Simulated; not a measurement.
# Pr4Pd4Sn4, PBE: a self-consistent calculation at fixed positions

Program: an electronic-structure code (development build), plane waves with its own PAW datasets. The cell is disordered. It was generated, and needn't be a real material.

## Input

Lengths are in Å, energies in eV and positions fractional. Keys for the starting density, mixing and convergence are left out.

```yaml
crystal:
  lattice:
    - [7.064017, -0.701127, -0.076341]
    - [-0.190333, 6.833767, 0.20933]
    - [-1.311626, -1.093233, 6.260007]
  atoms:
    - { symbol: Pr, position: [0.688382, 0.886575, 0.046405] }
    - { symbol: Pr, position: [0.515179, 0.187664, 0.719478] }
    - { symbol: Pr, position: [0.313988, 0.109647, 0.185228] }
    - { symbol: Pr, position: [0.109797, 0.506607, 0.864367] }
    - { symbol: Pd, position: [0.96831, 0.884256, 0.754631] }
    - { symbol: Pd, position: [0.816561, 0.518538, 0.459875] }
    - { symbol: Pd, position: [0.447418, 0.595272, 0.667494] }
    - { symbol: Pd, position: [0.053298, 0.783541, 0.308895] }
    - { symbol: Sn, position: [0.937804, 0.288692, 0.163508] }
    - { symbol: Sn, position: [0.501674, 0.517185, 0.161726] }
    - { symbol: Sn, position: [0.628679, 0.831327, 0.474581] }
    - { symbol: Sn, position: [0.888392, 0.154144, 0.512035] }
kpoints:
  mp_grid: { grid: [3, 3, 3], shift: [0.5, 0.0, 0.5] }
magnetization:
  spin_polarized: false
scf:
  occupations: { method: fermi_dirac }
  lower_state_search: "off"
hamiltonian:
  pseudopotentials: { kind: paw }
  xc: pbe
basis:
  ecutwfc: 420
```

## Result

- Free energy: -79725.6531 eV per cell, -6643.8044 eV per atom (its zero depends on the PAW datasets)
- Energy extrapolated to zero smearing: -79724.7628 eV per cell
- Valence electrons: 180
- k-points at the start of the run: 14
- Spin: not polarised

Electrons near each atom are the smooth valence density's integral over a sphere (radii in Å: Pr 1.40, Pd 1.40, Sn 1.40). The spheres may overlap, only waves up to 11 Å⁻¹ are summed, and the values aren't ionic charges.

| Atom | Electrons |
|---|---|
| Pr 1 | 10.59 |
| Pr 2 | 10.48 |
| Pr 3 | 10.48 |
| Pr 4 | 10.46 |
| Pd 5 | 17.27 |
| Pd 6 | 17.44 |
| Pd 7 | 17.25 |
| Pd 8 | 17.10 |
| Sn 9 | 12.47 |
| Sn 10 | 12.46 |
| Sn 11 | 12.67 |
| Sn 12 | 12.55 |

Long-wave Fourier components of the smooth valence density, as its integral over the cell times exp(-iG·r), in electrons:

| h k l | d, Å | Re | Im |
|---|---|---|---|
| 1 0 0 | 6.877 | 12.1 | 23.6 |
| 0 1 0 | 6.695 | -6.68 | 18.9 |
| 0 0 1 | 6.280 | -21.5 | -5.09 |
| 1 0 -1 | 5.232 | -6.24 | -12.1 |
| 1 -1 0 | 5.224 | 16.7 | 4.39 |
| 0 1 -1 | 5.003 | 8.78 | -11.8 |
| 1 1 0 | 4.460 | 11.3 | 4.36 |
| 0 1 1 | 4.249 | -0.97 | -9.70 |
| 1 0 1 | 4.208 | -0.62 | -28.7 |
| 1 1 -1 | 4.154 | 14.2 | 3.50 |
| 1 -1 -1 | 4.091 | 13.2 | -0.87 |
| 1 -1 1 | 3.945 | -10.7 | 13.0 |
| 2 0 0 | 3.438 | 38.6 | 12.8 |
| 0 2 0 | 3.347 | 3.84 | -0.28 |

This state isn't known to be the ground state.
